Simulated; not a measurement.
# Sb4Se4I4, a composed functional: a self-consistent calculation at fixed positions

Program: an electronic-structure code (development build), plane waves with its own PAW datasets. The cell is disordered. It was generated, and needn't be a real material.

## Input

Lengths are in Å, energies in eV and positions fractional. Keys for the starting density, mixing and convergence are left out.

```yaml
crystal:
  lattice:
    - [7.490278, 0.587278, 0.19194]
    - [0.993351, 8.895866, -0.171146]
    - [-0.648237, -0.819821, 6.136149]
  atoms:
    - { symbol: Sb, position: [0.253118, 0.223546, 0.029383] }
    - { symbol: Sb, position: [0.930058, 0.737093, 0.662702] }
    - { symbol: Sb, position: [0.006893, 0.138172, 0.530082] }
    - { symbol: Sb, position: [0.550857, 0.009943, 0.633178] }
    - { symbol: Se, position: [0.237832, 0.564091, 0.966318] }
    - { symbol: Se, position: [0.524074, 0.61181, 0.422644] }
    - { symbol: Se, position: [0.92751, 0.441005, 0.302105] }
    - { symbol: Se, position: [0.611438, 0.264307, 0.323433] }
    - { symbol: I, position: [0.891303, 0.066761, 0.9971] }
    - { symbol: I, position: [0.753159, 0.442768, 0.81221] }
    - { symbol: I, position: [0.76227, 0.771106, 0.155223] }
    - { symbol: I, position: [0.287746, 0.890589, 0.207088] }
kpoints:
  mp_grid: { grid: [3, 2, 3], shift: [0.0, 0.0, 0.5] }
magnetization:
  spin_polarized: false
scf:
  occupations: { method: methfessel_paxton, width: 0.0209 }
  lower_state_search: "off"
hamiltonian:
  pseudopotentials: { kind: paw }
  xc:
    exchange: { pbe: { weight: 1.0, kappa: 0.51, mu: 0.1314 } }
    correlation: pbesol
basis:
  ecutwfc: 420
```

## Result

- Free energy: -77090.5355 eV per cell, -6424.2113 eV per atom (its zero depends on the PAW datasets)
- Energy extrapolated to zero smearing: -77090.5355 eV per cell
- Valence electrons: 192
- k-points at the start of the run: 10
- Spin: not polarised

Electrons near each atom are the smooth valence density's integral over a sphere (radii in Å: Sb 1.40, Se 1.40, I 1.40). The spheres may overlap, only waves up to 11 Å⁻¹ are summed, and the values aren't ionic charges.

| Atom | Electrons |
|---|---|
| Sb 1 | 12.77 |
| Sb 2 | 12.73 |
| Sb 3 | 12.77 |
| Sb 4 | 12.76 |
| Se 5 | 14.64 |
| Se 6 | 14.57 |
| Se 7 | 14.64 |
| Se 8 | 14.64 |
| I 9 | 15.01 |
| I 10 | 14.94 |
| I 11 | 15.00 |
| I 12 | 14.97 |

Long-wave Fourier components of the smooth valence density, as its integral over the cell times exp(-iG·r), in electrons:

| h k l | d, Å | Re | Im |
|---|---|---|---|
| 0 1 0 | 8.697 | -3.33 | -2.41 |
| 1 0 0 | 7.369 | 10.7 | 24.8 |
| 1 1 0 | 6.186 | 2.52 | -13.9 |
| 0 0 1 | 6.132 | 7.58 | -22.1 |
| 0 1 -1 | 5.402 | -0.61 | -1.67 |
| 1 -1 0 | 5.189 | 0.27 | -2.61 |
| 1 0 -1 | 4.860 | 20.1 | -29.0 |
| 1 1 -1 | 4.740 | 12.2 | 19.5 |
| 0 1 1 | 4.695 | 0.21 | 0.47 |
| 1 0 1 | 4.579 | 8.06 | -9.17 |
| 0 2 0 | 4.348 | 4.09 | -14.1 |
| 1 2 0 | 4.073 | -8.79 | -5.92 |
| 1 -1 1 | 4.053 | 7.35 | 11.1 |
| 1 1 1 | 4.051 | -19.1 | 12.8 |

This state isn't known to be the ground state.
